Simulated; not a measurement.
# Ba4Zn2P3, PBE: a self-consistent calculation at fixed positions

Program: an electronic-structure code (development build), plane waves with its own PAW datasets. The cell is a crystal's, with a point defect. It was generated, and needn't be a real material.

## Input

Lengths are in Å, energies in eV and positions fractional. Keys for the starting density, mixing and convergence are left out.

```yaml
crystal:
  lattice:
    - [-0.018648, 0.019362, 6.291823]
    - [6.705435, -0.01799, -0.019732]
    - [3.34459, 6.551597, -3.135903]
  atoms:
    - { symbol: Ba, position: [0.369896, 0.800214, 0.716879] }
    - { symbol: Ba, position: [0.686783, 0.14425, 0.327946] }
    - { symbol: Ba, position: [0.134583, 0.557345, 0.280773] }
    - { symbol: Ba, position: [0.815718, 0.47392, 0.687957] }
    - { symbol: Zn, position: [0.285672, 0.998389, 0.020398] }
    - { symbol: Zn, position: [0.707644, 0.033442, 0.976697] }
    - { symbol: P, position: [0.135189, 0.122682, 0.214423] }
    - { symbol: P, position: [0.381729, 0.338296, 0.756186] }
    - { symbol: P, position: [0.622508, 0.71697, 0.231702] }
kpoints:
  mp_grid: { grid: [3, 3, 3], shift: [0.5, 0.5, 0.5] }
magnetization:
  spin_polarized: false
scf:
  occupations: { method: cold, width: 0.0705 }
  lower_state_search: "off"
hamiltonian:
  pseudopotentials: { kind: paw }
  xc: pbe
total_charge: -1
basis:
  ecutwfc: 420
```

## Result

- Free energy: -32700.3349 eV per cell, -3633.3705 eV per atom (its zero depends on the PAW datasets)
- Energy extrapolated to zero smearing: -32700.3354 eV per cell
- Valence electrons: 80
- k-points at the start of the run: 14
- Spin: not polarised

Electrons near each atom are the smooth valence density's integral over a sphere (radii in Å: Ba 1.40, Zn 1.40, P 1.39). The spheres may overlap, only waves up to 11 Å⁻¹ are summed, and the values aren't ionic charges.

| Atom | Electrons |
|---|---|
| Ba 1 | 7.45 |
| Ba 2 | 7.43 |
| Ba 3 | 7.44 |
| Ba 4 | 7.47 |
| Zn 5 | 11.33 |
| Zn 6 | 11.30 |
| P 7 | 4.42 |
| P 8 | 4.54 |
| P 9 | 4.57 |

Long-wave Fourier components of the smooth valence density, as its integral over the cell times exp(-iG·r), in electrons:

| h k l | d, Å | Re | Im |
|---|---|---|---|
| 0 0 1 | 6.570 | 13.8 | -3.50 |
| 0 1 0 | 5.986 | 14.0 | -1.78 |
| 0 1 1 | 5.960 | 19.9 | -6.82 |
| 1 0 0 | 5.688 | -8.26 | -0.49 |
| 1 0 -1 | 5.661 | -3.82 | 3.06 |
| 1 -1 -1 | 4.602 | -5.85 | 0.63 |
| 1 1 0 | 4.575 | -3.10 | -2.90 |
| 1 -1 0 | 3.784 | -14.6 | 1.33 |
| 1 1 1 | 3.756 | 2.89 | 1.40 |
| 1 -1 -2 | 3.755 | 7.15 | 0.70 |
| 1 1 -1 | 3.753 | -9.70 | -2.88 |
| 0 1 -1 | 3.676 | 21.4 | 2.36 |
| 0 1 2 | 3.658 | 26.2 | -0.33 |
| 1 0 1 | 3.605 | -5.16 | -7.09 |

This state isn't known to be the ground state.
